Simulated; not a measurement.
# Ni4Be4, PBE with spin-orbit coupling: a self-consistent calculation at fixed positions

Program: an electronic-structure code (development build), plane waves with its own PAW datasets. The cell is a known structure type with other elements put in, at an estimated volume. It was generated, and needn't be a real material.

## Input

Lengths are in Å, energies in eV and positions fractional. Keys for the starting density, mixing and convergence are left out.

```yaml
crystal:
  lattice:
    - [2.117593, 4.157294, 0.0]
    - [3.109041, -4.157294, 0.0]
    - [0.0, 0.0, 3.732017]
  atoms:
    - { symbol: Ni, position: [0.37725, 0.57025, 0.25], spin: 2, spin_axis: [0.0, 0.0, 1.0] }
    - { symbol: Ni, position: [0.87725, 0.07025, 0.25], spin: 2, spin_axis: [0.0, 0.0, 1.0] }
    - { symbol: Ni, position: [0.12275, 0.92975, 0.75], spin: 2, spin_axis: [0.0, 0.0, 1.0] }
    - { symbol: Ni, position: [0.62275, 0.42975, 0.75], spin: 2, spin_axis: [0.0, 0.0, 1.0] }
    - { symbol: Be, position: [0.4032, 0.1242, 0.25] }
    - { symbol: Be, position: [0.9032, 0.6242, 0.25] }
    - { symbol: Be, position: [0.0968, 0.3758, 0.75] }
    - { symbol: Be, position: [0.5968, 0.8758, 0.75] }
kpoints:
  mp_grid: { grid: [4, 4, 5], shift: [0.0, 0.0, 0.0] }
magnetization:
  noncollinear: true
  spin_orbit: true
scf:
  occupations: { method: fermi_dirac }
hamiltonian:
  pseudopotentials: { kind: paw_fr }
  xc: pbe
basis:
  ecutwfc: 420
```

## Result

- Free energy: -23733.2458 eV per cell, -2966.6557 eV per atom (its zero depends on the PAW datasets)
- Energy extrapolated to zero smearing: -23733.1967 eV per cell
- Valence electrons: 80
- k-points at the start of the run: 30
- Spin: spinor wavefunctions, with every site's spin moment under 0.01 μB

Electrons near each atom are the smooth valence density's integral over a sphere (radii in Å: Ni 1.38, Be 1.31). The spheres may overlap, only waves up to 11 Å⁻¹ are summed, and the values aren't ionic charges.

| Atom | Electrons |
|---|---|
| Ni 1 | 17.90 |
| Ni 2 | 17.90 |
| Ni 3 | 17.90 |
| Ni 4 | 17.90 |
| Be 5 | 2.11 |
| Be 6 | 2.11 |
| Be 7 | 2.11 |
| Be 8 | 2.11 |

Long-wave Fourier components of the smooth valence density, as its integral over the cell times exp(-iG·r), in electrons:

| h k l | d, Å | Re | Im |
|---|---|---|---|
| 1 -1 0 | 4.157 | 20.9 | 0.00 |
| 1 -1 1 | 2.777 | 47.2 | 0.00 |
| 1 -1 -1 | 2.777 | -47.2 | 0.00 |
| 1 1 0 | 2.595 | 46.2 | 0.00 |
| 0 2 0 | 2.329 | 29.8 | 0.00 |
| 1 1 1 | 2.131 | 14.3 | 0.00 |
| 1 1 -1 | 2.131 | -14.3 | 0.00 |
| 2 0 0 | 2.093 | 1.29 | 0.00 |
| 2 -2 0 | 2.079 | -32.7 | 0.00 |
| 0 2 1 | 1.976 | -32.0 | 0.00 |
| 0 2 -1 | 1.976 | 32.0 | 0.00 |
| 0 0 2 | 1.866 | -39.2 | 0.00 |
| 2 0 1 | 1.825 | 38.4 | 0.00 |
| 2 0 -1 | 1.825 | -38.4 | 0.00 |

This state isn't known to be the ground state.
